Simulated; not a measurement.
# O3PbTi, r2SCAN: a self-consistent calculation at fixed positions

Program: an electronic-structure code (development build), plane waves with its own PAW datasets. The cell is strained, with displaced atoms. It was generated, and needn't be a real material.

## Input

Lengths are in Å, energies in eV and positions fractional. Keys for the starting density, mixing and convergence are left out.

```yaml
crystal:
  lattice:
    - [3.95810555, 0.07450266, -0.05355487]
    - [0.07450266, 3.93349169, 0.06884756]
    - [-0.05672243, 0.07291961, 4.0466682]
  atoms:
    - { symbol: O, position: [0.4860194, 0.98870089, 0.62885591] }
    - { symbol: O, position: [0.98846698, 0.51259576, 0.624813] }
    - { symbol: O, position: [0.52436036, 0.48407039, 0.16680395] }
    - { symbol: Pb, position: [0.99076146, 0.97583423, 0.00124278] }
    - { symbol: Ti, position: [0.49580781, 0.49649295, 0.52196832] }
kpoints:
  mp_grid: { grid: [5, 5, 5], shift: [0.0, 0.5, 0.5] }
magnetization:
  spin_polarized: true
scf:
  occupations: { method: fermi_dirac }
hamiltonian:
  pseudopotentials: { kind: paw }
  xc: r2scan
basis:
  ecutwfc: 500
```

## Result

- Free energy: -16133.8650 eV per cell, -3226.7730 eV per atom (its zero depends on the PAW datasets)
- Energy extrapolated to zero smearing: -16133.8650 eV per cell
- Valence electrons: 44
- k-points at the start of the run: 63
- Spin: collinear, with every site's spin moment under 0.01 μB

Electrons near each atom are the smooth valence density's integral over a sphere (radii in Å: O 0.95, Pb 1.40, Ti 1.40). The spheres may overlap, only waves up to 11 Å⁻¹ are summed, and the values aren't ionic charges.

| Atom | Electrons |
|---|---|
| O 1 | 5.74 |
| O 2 | 5.73 |
| O 3 | 6.15 |
| Pb 4 | 11.85 |
| Ti 5 | 13.34 |

Long-wave Fourier components of the smooth valence density, as the integral over the cell of the density times exp(-iG·r), in electrons:

| h k l | d, Å | Re | Im |
|---|---|---|---|
| 0 0 1 | 4.044 | -3.89 | 4.07 |
| 1 0 0 | 3.955 | -4.30 | 1.01 |
| 0 1 0 | 3.929 | -4.42 | 1.48 |
| 0 1 1 | 2.871 | 11.0 | 3.33 |
| 1 0 -1 | 2.869 | 11.1 | -1.66 |
| 1 1 0 | 2.843 | 9.44 | 0.89 |
| 1 0 1 | 2.788 | 12.1 | 3.49 |
| 0 1 -1 | 2.768 | 12.3 | -2.21 |
| 1 -1 0 | 2.735 | 9.10 | -2.38 |
| 1 1 1 | 2.332 | 6.84 | -6.61 |
| 1 1 -1 | 2.319 | 6.36 | 8.87 |
| 1 -1 -1 | 2.314 | 6.97 | 7.06 |
| 1 -1 1 | 2.220 | 5.81 | -7.77 |
| 0 0 2 | 2.022 | 7.25 | -10.3 |

This state isn't known to be the ground state.
